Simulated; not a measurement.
# GdNi5, PBEsol: a self-consistent calculation at fixed positions

Program: an electronic-structure code (development build), plane waves with its own PAW datasets. The cell matches entry 1522365 of the Crystallography Open Database, at 1.005 times its volume per atom.

## Input

Lengths are in Å, energies in eV and positions fractional. Keys for the starting density, mixing and convergence are left out.

```yaml
crystal:
  lattice:
    - [4.90839601, 0.0, 0.0]
    - [-2.454198, 4.25079115, 0.0]
    - [0.0, 0.0, 3.97680248]
  atoms:
    - { symbol: Gd, position: [0.0, 0.0, 0.0] }
    - { symbol: Ni, position: [0.5, 0.0, 0.5] }
    - { symbol: Ni, position: [0.5, 0.5, 0.5] }
    - { symbol: Ni, position: [0.0, 0.5, 0.5] }
    - { symbol: Ni, position: [0.3333, 0.6667, 0.0] }
    - { symbol: Ni, position: [0.6666, 0.3333, 0.0] }
kpoints:
  mp_grid: { grid: [4, 4, 5], shift: [0.0, 0.0, 0.0] }
magnetization:
  spin_polarized: false
scf:
  occupations: { method: fermi_dirac, width: 0.1138 }
  lower_state_search: "off"
hamiltonian:
  pseudopotentials: { kind: paw }
  xc: pbesol
basis:
  ecutwfc: 420
```

## Result

- Free energy: -38247.6448 eV per cell, -6374.6075 eV per atom (its zero depends on the PAW datasets)
- Energy extrapolated to zero smearing: -38246.9914 eV per cell
- Valence electrons: 108
- k-points at the start of the run: 21
- Spin: not polarised

Electrons near each atom are the smooth valence density's integral over a sphere (radii in Å: Gd 1.40, Ni 1.38). The spheres may overlap, only waves up to 11 Å⁻¹ are summed, and the values aren't ionic charges.

| Atom | Electrons |
|---|---|
| Gd 1 | 15.87 |
| Ni 2 | 17.88 |
| Ni 3 | 17.88 |
| Ni 4 | 17.88 |
| Ni 5 | 17.88 |
| Ni 6 | 17.88 |

Long-wave Fourier components of the smooth valence density, as its integral over the cell times exp(-iG·r), in electrons:

| h k l | d, Å | Re | Im |
|---|---|---|---|
| 1 -1 0 | 4.251 | -17.7 | 0.00 |
| 1 0 0 | 4.251 | -17.7 | 0.00 |
| 0 1 0 | 4.251 | -17.7 | 0.00 |
| 0 0 1 | 3.977 | -2.29 | 0.00 |
| 1 0 1 | 2.904 | 10.2 | 0.00 |
| 1 0 -1 | 2.904 | 10.2 | 0.00 |
| 1 -1 1 | 2.904 | 10.2 | 0.00 |
| 1 -1 -1 | 2.904 | 10.2 | 0.00 |
| 0 1 1 | 2.904 | 10.2 | 0.00 |
| 0 1 -1 | 2.904 | 10.2 | 0.00 |
| 2 -1 0 | 2.454 | 20.7 | 0.02 |
| 1 1 0 | 2.454 | 20.7 | 0.01 |
| 1 -2 0 | 2.454 | 20.7 | 0.01 |
| 2 -2 0 | 2.125 | 29.0 | -0.01 |

This state isn't known to be the ground state.
